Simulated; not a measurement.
# Li2V2O6, PBE +U: a self-consistent calculation at fixed positions

Program: an electronic-structure code (development build), plane waves with its own PAW datasets. The cell is a known structure type with other elements put in, at an estimated volume. It was generated, and needn't be a real material.

## Input

Lengths are in Å, energies in eV and positions fractional. Keys for the starting density, mixing and convergence are left out.

```yaml
crystal:
  lattice:
    - [2.50111874, 4.33205869, 0.0]
    - [-2.50111874, 4.33205869, 0.0]
    - [0.0, -2.88803913, 4.48806058]
  atoms:
    - { symbol: Li, position: [0.3021, 0.3021, 0.9063] }
    - { symbol: Li, position: [0.8021, 0.8021, 0.4063] }
    - { symbol: V, position: [0.0192, 0.0192, 0.0576] }
    - { symbol: V, position: [0.5192, 0.5192, 0.5576] }
    - { symbol: O, position: [0.1311, 0.3783, 0.2499] }
    - { symbol: O, position: [0.7405, 0.1311, 0.2499] }
    - { symbol: O, position: [0.3783, 0.7405, 0.2499] }
    - { symbol: O, position: [0.2405, 0.8783, 0.7499] }
    - { symbol: O, position: [0.8783, 0.6311, 0.7499] }
    - { symbol: O, position: [0.6311, 0.2405, 0.7499] }
kpoints:
  mp_grid: { grid: [5, 5, 4], shift: [0.0, 0.0, 0.0] }
magnetization:
  spin_polarized: true
scf:
  occupations: { method: fermi_dirac }
hamiltonian:
  pseudopotentials: { kind: paw }
  xc: pbe
  hubbard:
    projectors: all-electron-ortho-atomic
    sites: [{ species: V, l: d, u_eff: 1.68 }, { species: O, l: p, u_eff: 5.8 }]
    v: [{ species: [V, O], l: [d, p], v: 0.39, r_cut: 2.191 }]
basis:
  ecutwfc: 420
```

## Result

- Free energy: -9628.8669 eV per cell, -962.8867 eV per atom (its zero depends on the PAW datasets)
- Energy extrapolated to zero smearing: -9628.8668 eV per cell
- Valence electrons: 68
- k-points at the start of the run: 33
- Spin: collinear, with every site's spin moment under 0.01 μB

Electrons near each atom are the smooth valence density's integral over a sphere (radii in Å: Li 1.40, V 1.40, O 0.95). The spheres may overlap, only waves up to 11 Å⁻¹ are summed, and the values aren't ionic charges.

| Atom | Electrons |
|---|---|
| Li 1 | 3.47 |
| Li 2 | 3.47 |
| V 3 | 13.22 |
| V 4 | 13.22 |
| O 5 | 5.73 |
| O 6 | 5.73 |
| O 7 | 5.73 |
| O 8 | 5.73 |
| O 9 | 5.73 |
| O 10 | 5.73 |

Long-wave Fourier components of the smooth valence density, as the integral over the cell of the density times exp(-iG·r), in electrons:

| h k l | d, Å | Re | Im |
|---|---|---|---|
| 0 1 -1 | 3.643 | 18.5 | 0.84 |
| 1 0 -1 | 3.643 | 18.5 | 0.84 |
| 1 1 0 | 3.643 | 18.5 | -0.84 |
| 0 1 1 | 2.658 | 10.2 | -9.41 |
| 1 0 1 | 2.658 | 10.2 | -9.41 |
| 1 1 -2 | 2.658 | 10.2 | 9.41 |
| 1 -1 0 | 2.501 | 6.23 | 0.00 |
| 1 2 -1 | 2.501 | 6.23 | 0.00 |
| 2 1 -1 | 2.501 | 6.23 | 0.00 |
| 0 0 2 | 2.244 | -10.5 | -5.51 |
| 1 2 -2 | 2.185 | -16.3 | 0.05 |
| 1 -1 1 | 2.185 | 16.3 | 0.05 |
| 1 -1 -1 | 2.185 | -16.3 | 0.05 |
| 2 1 -2 | 2.185 | 16.3 | -0.05 |

This state isn't known to be the ground state.
